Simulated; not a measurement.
# Zn2Au2, PBE: a self-consistent calculation at fixed positions

Program: an electronic-structure code (development build), plane waves with its own PAW datasets. The cell is strained, with displaced atoms. It was generated, and needn't be a real material.

## Input

Lengths are in Å, energies in eV and positions fractional. Keys for the starting density, mixing and convergence are left out.

```yaml
crystal:
  lattice:
    - [3.131522, -0.027267, -3.233201]
    - [-0.013326, 3.152905, 0.013941]
    - [3.023854, 0.000614, 3.125532]
  atoms:
    - { symbol: Zn, position: [0.999504, 0.50452, 0.505084] }
    - { symbol: Zn, position: [0.507294, 0.486086, 0.002462] }
    - { symbol: Au, position: [0.018001, 0.969696, 0.993062] }
    - { symbol: Au, position: [0.473049, 0.996301, 0.509248] }
kpoints:
  mp_grid: { grid: [4, 6, 4], shift: [0.0, 0.5, 0.5] }
magnetization:
  spin_polarized: false
scf:
  occupations: { method: fermi_dirac }
  lower_state_search: "off"
hamiltonian:
  pseudopotentials: { kind: paw }
  xc: pbe
basis:
  ecutwfc: 420
```

## Result

- Free energy: -32937.4479 eV per cell, -8234.3620 eV per atom (its zero depends on the PAW datasets)
- Energy extrapolated to zero smearing: -32937.4317 eV per cell
- Valence electrons: 62
- k-points at the start of the run: 48
- Spin: not polarised

Electrons near each atom are the smooth valence density's integral over a sphere (radii in Å: Zn 1.40, Au 1.40). The spheres may overlap, only waves up to 11 Å⁻¹ are summed, and the values aren't ionic charges.

| Atom | Electrons |
|---|---|
| Zn 1 | 11.45 |
| Zn 2 | 11.43 |
| Au 3 | 17.94 |
| Au 4 | 17.95 |

Long-wave Fourier components of the smooth valence density, as its integral over the cell times exp(-iG·r), in electrons:

| h k l | d, Å | Re | Im |
|---|---|---|---|
| 1 0 0 | 4.498 | 0.13 | -3.77 |
| 0 0 1 | 4.347 | 0.02 | 1.68 |
| 1 0 -1 | 3.178 | 6.76 | 0.82 |
| 0 1 0 | 3.153 | 6.94 | 2.10 |
| 1 0 1 | 3.076 | 6.79 | 1.28 |
| 1 -1 0 | 2.597 | -0.42 | -5.78 |
| 1 1 0 | 2.567 | 0.15 | -0.60 |
| 0 1 -1 | 2.552 | -0.03 | -0.10 |
| 0 1 1 | 2.552 | -0.26 | 1.64 |
| 2 0 0 | 2.249 | 30.1 | 0.31 |
| 1 -1 -1 | 2.248 | 30.0 | -1.53 |
| 1 1 -1 | 2.229 | 30.2 | 2.78 |
| 1 -1 1 | 2.211 | 29.8 | -2.41 |
| 1 1 1 | 2.193 | 29.8 | 1.85 |

This state isn't known to be the ground state.
